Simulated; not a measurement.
# Ag2Ru2, r2SCAN: a self-consistent calculation at fixed positions

Program: an electronic-structure code (development build), plane waves with its own PAW datasets. The cell is a known structure type with other elements put in, at an estimated volume. It was generated, and needn't be a real material.

## Input

Lengths are in Å, energies in eV and positions fractional. Keys for the starting density, mixing and convergence are left out.

```yaml
crystal:
  lattice:
    - [4.178547, 0.0, 0.0]
    - [0.0, 4.178547, 0.0]
    - [0.0, 0.0, 3.948754]
  atoms:
    - { symbol: Ag, position: [0.0, 0.5, 0.5] }
    - { symbol: Ag, position: [0.5, 0.0, 0.5] }
    - { symbol: Ru, position: [0.0, 0.0, 0.0] }
    - { symbol: Ru, position: [0.5, 0.5, 0.0] }
kpoints:
  mp_grid: { grid: [4, 4, 5], shift: [0.5, 0.5, 0.5] }
magnetization:
  spin_polarized: false
scf:
  occupations: { method: fermi_dirac }
  lower_state_search: "off"
hamiltonian:
  pseudopotentials: { kind: paw }
  xc: r2scan
basis:
  ecutwfc: 500
```

## Result

- Free energy: -26985.6125 eV per cell, -6746.4031 eV per atom (its zero depends on the PAW datasets)
- Energy extrapolated to zero smearing: -26985.4872 eV per cell
- Valence electrons: 70
- k-points at the start of the run: 9
- Spin: not polarised

Electrons near each atom are the smooth valence density's integral over a sphere (radii in Å: Ag 1.40, Ru 1.40). The spheres may overlap, only waves up to 11 Å⁻¹ are summed, and the values aren't ionic charges.

| Atom | Electrons |
|---|---|
| Ag 1 | 18.16 |
| Ag 2 | 18.16 |
| Ru 3 | 14.81 |
| Ru 4 | 14.81 |

Long-wave Fourier components of the smooth valence density, as its integral over the cell times exp(-iG·r), in electrons:

| h k l | d, Å | Re | Im |
|---|---|---|---|
| 0 0 1 | 3.949 | -6.08 | 0.00 |
| 1 1 0 | 2.955 | -6.02 | 0.00 |
| 1 -1 0 | 2.955 | -6.02 | 0.00 |
| 1 1 1 | 2.366 | 35.2 | 0.00 |
| 1 1 -1 | 2.366 | 35.2 | 0.00 |
| 1 -1 1 | 2.366 | 35.2 | 0.00 |
| 1 -1 -1 | 2.366 | 35.2 | 0.00 |
| 0 2 0 | 2.089 | 30.1 | 0.00 |
| 2 0 0 | 2.089 | 30.1 | 0.00 |
| 0 0 2 | 1.974 | 27.8 | 0.00 |
| 0 2 1 | 1.847 | -4.81 | 0.00 |
| 0 2 -1 | 1.847 | -4.81 | 0.00 |
| 2 0 1 | 1.847 | -4.81 | 0.00 |
| 2 0 -1 | 1.847 | -4.81 | 0.00 |

This state isn't known to be the ground state.
